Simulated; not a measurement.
# Te4Na2La2, BLYP: a self-consistent calculation at fixed positions

Program: an electronic-structure code (development build), plane waves with its own PAW datasets. The cell is a known structure type with other elements put in, at an estimated volume. It was generated, and needn't be a real material.

## Input

Lengths are in Å, energies in eV and positions fractional. Keys for the starting density, mixing and convergence are left out.

```yaml
crystal:
  lattice:
    - [4.293038, 0.0, 0.0]
    - [2.146519, -12.693304, 0.0]
    - [0.0, 0.0, -4.304993]
  atoms:
    - { symbol: Te, position: [0.92836, 0.14328, 0.75] }
    - { symbol: Te, position: [0.07164, 0.85672, 0.25] }
    - { symbol: Te, position: [0.57182, 0.85636, 0.75] }
    - { symbol: Te, position: [0.42818, 0.14364, 0.25] }
    - { symbol: Na, position: [0.29663, 0.40674, 0.75] }
    - { symbol: Na, position: [0.70337, 0.59326, 0.25] }
    - { symbol: La, position: [0.17668, 0.64664, 0.75] }
    - { symbol: La, position: [0.82332, 0.35336, 0.25] }
kpoints:
  mp_grid: { grid: [4, 2, 4], shift: [0.0, 0.0, 0.0] }
magnetization:
  spin_polarized: false
scf:
  occupations: { method: fermi_dirac }
  lower_state_search: "off"
hamiltonian:
  pseudopotentials: { kind: paw }
  xc: blyp
basis:
  ecutwfc: 420
```

## Result

- Free energy: -43504.9530 eV per cell, -5438.1191 eV per atom (its zero depends on the PAW datasets)
- Energy extrapolated to zero smearing: -43504.8218 eV per cell
- Valence electrons: 104
- k-points at the start of the run: 18
- Spin: not polarised

Electrons near each atom are the smooth valence density's integral over a sphere (radii in Å: Te 1.40, Na 1.40, La 1.40). The spheres may overlap, only waves up to 11 Å⁻¹ are summed, and the values aren't ionic charges.

| Atom | Electrons |
|---|---|
| Te 1 | 14.12 |
| Te 2 | 14.12 |
| Te 3 | 14.12 |
| Te 4 | 14.12 |
| Na 5 | 8.52 |
| Na 6 | 8.52 |
| La 7 | 8.26 |
| La 8 | 8.26 |

Long-wave Fourier components of the smooth valence density, as its integral over the cell times exp(-iG·r), in electrons:

| h k l | d, Å | Re | Im |
|---|---|---|---|
| 0 1 0 | 12.693 | 11.3 | 0.00 |
| 0 2 0 | 6.347 | -10.8 | 0.00 |
| 1 0 0 | 4.233 | 1.26 | 0.00 |
| 1 1 0 | 4.233 | 1.26 | 0.00 |
| 0 3 0 | 4.231 | -28.8 | 0.00 |
| 0 1 1 | 4.077 | -1.48 | 0.00 |
| 0 1 -1 | 4.077 | 1.48 | 0.00 |
| 1 2 0 | 3.829 | 0.16 | 0.00 |
| 1 -1 0 | 3.829 | 0.16 | 0.00 |
| 0 2 1 | 3.563 | -3.10 | 0.00 |
| 0 2 -1 | 3.563 | 3.10 | 0.00 |
| 1 3 0 | 3.278 | -6.82 | 0.00 |
| 1 -2 0 | 3.278 | -6.82 | 0.00 |
| 0 4 0 | 3.173 | -51.5 | 0.00 |

This state isn't known to be the ground state.
